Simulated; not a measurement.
# GdO4BrBi2, a composed functional: a self-consistent calculation at fixed positions

Program: an electronic-structure code (development build), plane waves with its own PAW datasets. The cell is a known structure type with other elements put in, at an estimated volume. It was generated, and needn't be a real material.

## Input

Lengths are in Å, energies in eV and positions fractional. Keys for the starting density, mixing and convergence are left out.

```yaml
crystal:
  lattice:
    - [3.91911295, 0.0, 0.0]
    - [0.0, 3.91911295, 0.0]
    - [0.0, 0.0, 9.24917076]
  atoms:
    - { symbol: Gd, position: [0.0, 0.0, 0.0] }
    - { symbol: O, position: [0.5, 0.0, 0.846] }
    - { symbol: O, position: [0.0, 0.5, 0.846] }
    - { symbol: O, position: [0.5, 0.0, 0.154] }
    - { symbol: O, position: [0.0, 0.5, 0.154] }
    - { symbol: Br, position: [0.0, 0.0, 0.5] }
    - { symbol: Bi, position: [0.5, 0.5, 0.7271] }
    - { symbol: Bi, position: [0.5, 0.5, 0.2729] }
kpoints:
  mp_grid: { grid: [5, 5, 2], shift: [0.5, 0.5, 0.0] }
magnetization:
  spin_polarized: false
scf:
  occupations: { method: fermi_dirac }
  lower_state_search: "off"
hamiltonian:
  pseudopotentials: { kind: paw }
  xc: { exchange: { slater: 0.42, pbe: 0.58 }, correlation: pbesol }
basis:
  ecutwfc: 420
```

## Result

- Free energy: -38685.5395 eV per cell, -4835.6924 eV per atom (its zero depends on the PAW datasets)
- Energy extrapolated to zero smearing: -38685.1111 eV per cell
- Valence electrons: 79
- k-points at the start of the run: 12
- Spin: not polarised

Electrons near each atom are the smooth valence density's integral over a sphere (radii in Å: Gd 1.40, O 0.95, Br 1.40, Bi 1.40). The spheres may overlap, only waves up to 11 Å⁻¹ are summed, and the values aren't ionic charges.

| Atom | Electrons |
|---|---|
| Gd 1 | 15.83 |
| O 2 | 5.64 |
| O 3 | 5.64 |
| O 4 | 5.64 |
| O 5 | 5.64 |
| Br 6 | 6.03 |
| Bi 7 | 12.72 |
| Bi 8 | 12.72 |

Long-wave Fourier components of the smooth valence density, as its integral over the cell times exp(-iG·r), in electrons:

| h k l | d, Å | Re | Im |
|---|---|---|---|
| 0 0 1 | 9.249 | 19.7 | 0.00 |
| 0 0 2 | 4.625 | -9.94 | 0.00 |
| 0 1 0 | 3.919 | -2.69 | 0.00 |
| 1 0 0 | 3.919 | -2.69 | 0.00 |
| 0 1 1 | 3.608 | 11.0 | 0.00 |
| 0 1 -1 | 3.608 | 11.0 | 0.00 |
| 1 0 1 | 3.608 | 11.0 | 0.00 |
| 1 0 -1 | 3.608 | 11.0 | 0.00 |
| 0 0 3 | 3.083 | -3.27 | 0.00 |
| 0 1 2 | 2.990 | 28.3 | 0.00 |
| 0 1 -2 | 2.990 | 28.3 | 0.00 |
| 1 0 2 | 2.990 | 28.3 | 0.00 |
| 1 0 -2 | 2.990 | 28.3 | 0.00 |
| 1 1 0 | 2.771 | 9.50 | 0.00 |

This state isn't known to be the ground state.
